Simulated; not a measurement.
# CoMn, LDA: a self-consistent calculation at fixed positions

Program: an electronic-structure code (development build), plane waves with its own PAW datasets. The cell is a known structure type with other elements put in, at an estimated volume, with no exact symmetry. It was generated, and needn't be a real material.

## Input

Lengths are in Å, energies in eV and positions fractional. Keys for the starting density, mixing and convergence are left out.

```yaml
crystal:
  lattice:
    - [2.8828482, -0.01777984, -0.02058499]
    - [-0.04932241, 2.84341126, -0.05533475]
    - [0.12247362, -0.07925762, 2.89100478]
  atoms:
    - { symbol: Co, position: [0.977868695, 0.99764588, 0.981582537], spin: 2.21, spin_axis: [0.0, 0.0, 1.0] }
    - { symbol: Mn, position: [0.482453008, 0.502932457, 0.48894307], spin: 3.31, spin_axis: [0.84315, 0.0, 0.53768] }
kpoints:
  mp_grid: { grid: [6, 6, 6], shift: [0.0, 0.0, 0.5] }
magnetization:
  noncollinear: true
  spin_orbit: false
scf:
  occupations: { method: fermi_dirac, width: 0.0805 }
hamiltonian:
  pseudopotentials: { kind: paw }
  xc: lda
basis:
  ecutwfc: 420
```

## Result

The moments were held by a constraint that the input above leaves out: spin_locking {"lock_directions": true}.

- Free energy: -8903.5267 eV per cell, -4451.7634 eV per atom (its zero depends on the PAW datasets)
- Energy extrapolated to zero smearing: -8903.5057 eV per cell
- Valence electrons: 32
- k-points at the start of the run: 108
- Spin: spinor wavefunctions
- Total spin moment of the cell: about (2.5, 0.0, 2.8) μB

Electrons near each atom are the smooth valence density's integral over a sphere (radii in Å: Co 1.39, Mn 1.40). The spheres may overlap, only waves up to 11 Å⁻¹ are summed, and the values aren't ionic charges. The spin moments are the program's own, under a smooth weight round each atom that overlaps its neighbours', so an atom can show some of a neighbour's spin and they needn't add up to the total.

| Atom | Electrons | Spin moment (x, y, z), μB |
|---|---|---|
| Co 1 | 16.90 | 0.09, 0.00, 1.28 |
| Mn 2 | 14.76 | 2.28, 0.00, 1.47 |

Long-wave Fourier components of the smooth valence density, as its integral over the cell times exp(-iG·r), in electrons:

| h k l | d, Å | Re | Im |
|---|---|---|---|
| 0 0 1 | 2.890 | 2.14 | 0.72 |
| 1 0 0 | 2.881 | 2.14 | 0.60 |
| 0 1 0 | 2.841 | 2.20 | 0.37 |
| 1 0 1 | 2.076 | 17.1 | 3.86 |
| 0 1 -1 | 2.075 | 17.5 | -1.67 |
| 1 -1 0 | 2.045 | 17.2 | 2.18 |
| 1 0 -1 | 2.006 | 17.0 | 0.53 |
| 1 1 0 | 2.001 | 16.8 | 2.14 |
| 0 1 1 | 1.980 | 16.7 | 1.60 |
| 1 -1 1 | 1.717 | 1.84 | 0.72 |
| 1 1 -1 | 1.652 | 1.92 | 0.17 |
| 1 1 1 | 1.638 | 1.71 | 1.13 |
| 1 -1 -1 | 1.625 | 1.92 | -0.28 |
| 0 0 2 | 1.445 | 11.4 | 2.22 |
